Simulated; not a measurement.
# Pb2O6Hg4, a composed functional: a self-consistent calculation at fixed positions

Program: an electronic-structure code (development build), plane waves with its own PAW datasets. The cell is a known structure type with other elements put in, at an estimated volume. It was generated, and needn't be a real material.

## Input

Lengths are in Å, energies in eV and positions fractional. Keys for the starting density, mixing and convergence are left out.

```yaml
crystal:
  lattice:
    - [4.263006, 5.471263, 0.0]
    - [4.263006, -5.471263, 0.0]
    - [0.0, 0.0, -5.013432]
  atoms:
    - { symbol: Pb, position: [0.69275, 0.30725, 0.75] }
    - { symbol: Pb, position: [0.30725, 0.69275, 0.25] }
    - { symbol: O, position: [0.1099, 0.8901, 0.75] }
    - { symbol: O, position: [0.8901, 0.1099, 0.25] }
    - { symbol: O, position: [0.591, 0.8142, 0.75] }
    - { symbol: O, position: [0.409, 0.1858, 0.25] }
    - { symbol: O, position: [0.8142, 0.591, 0.25] }
    - { symbol: O, position: [0.1858, 0.409, 0.75] }
    - { symbol: Hg, position: [0.149, 0.149, 0.0] }
    - { symbol: Hg, position: [0.851, 0.851, 0.5] }
    - { symbol: Hg, position: [0.851, 0.851, 0.0] }
    - { symbol: Hg, position: [0.149, 0.149, 0.5] }
kpoints:
  mp_grid: { grid: [3, 3, 4], shift: [0.0, 0.0, 0.0] }
magnetization:
  spin_polarized: false
scf:
  occupations: { method: fermi_dirac, width: 0.0103 }
  lower_state_search: "off"
hamiltonian:
  pseudopotentials: { kind: paw }
  xc: { exchange: r2scan, correlation: pbesol }
basis:
  ecutwfc: 500
```

## Result

- Free energy: -82636.7725 eV per cell, -6886.3977 eV per atom (its zero depends on the PAW datasets)
- Energy extrapolated to zero smearing: -82636.7725 eV per cell
- Valence electrons: 144
- k-points at the start of the run: 12
- Spin: not polarised

Electrons near each atom are the smooth valence density's integral over a sphere (radii in Å: Pb 1.40, O 0.95, Hg 1.40). The spheres may overlap, only waves up to 11 Å⁻¹ are summed, and the values aren't ionic charges.

| Atom | Electrons |
|---|---|
| Pb 1 | 11.54 |
| Pb 2 | 11.54 |
| O 3 | 5.71 |
| O 4 | 5.71 |
| O 5 | 5.54 |
| O 6 | 5.54 |
| O 7 | 5.54 |
| O 8 | 5.54 |
| Hg 9 | 19.12 |
| Hg 10 | 19.12 |
| Hg 11 | 19.12 |
| Hg 12 | 19.12 |

Long-wave Fourier components of the smooth valence density, as its integral over the cell times exp(-iG·r), in electrons:

| h k l | d, Å | Re | Im |
|---|---|---|---|
| 0 1 0 | 6.726 | 37.8 | 0.00 |
| 1 0 0 | 6.726 | 37.8 | 0.00 |
| 1 -1 0 | 5.471 | 57.4 | 0.00 |
| 1 1 0 | 4.263 | -6.19 | 0.00 |
| 0 1 1 | 4.019 | 6.65 | 0.00 |
| 0 1 -1 | 4.019 | -6.65 | 0.00 |
| 1 0 1 | 4.019 | -6.65 | 0.00 |
| 1 0 -1 | 4.019 | 6.65 | 0.00 |
| 1 -1 1 | 3.696 | 1.38 | 0.00 |
| 1 -1 -1 | 3.696 | -1.38 | 0.00 |
| 0 2 0 | 3.363 | -29.1 | 0.00 |
| 2 0 0 | 3.363 | -29.1 | 0.00 |
| 1 -2 0 | 3.353 | 44.9 | 0.00 |
| 2 -1 0 | 3.353 | 44.9 | 0.00 |

This state isn't known to be the ground state.
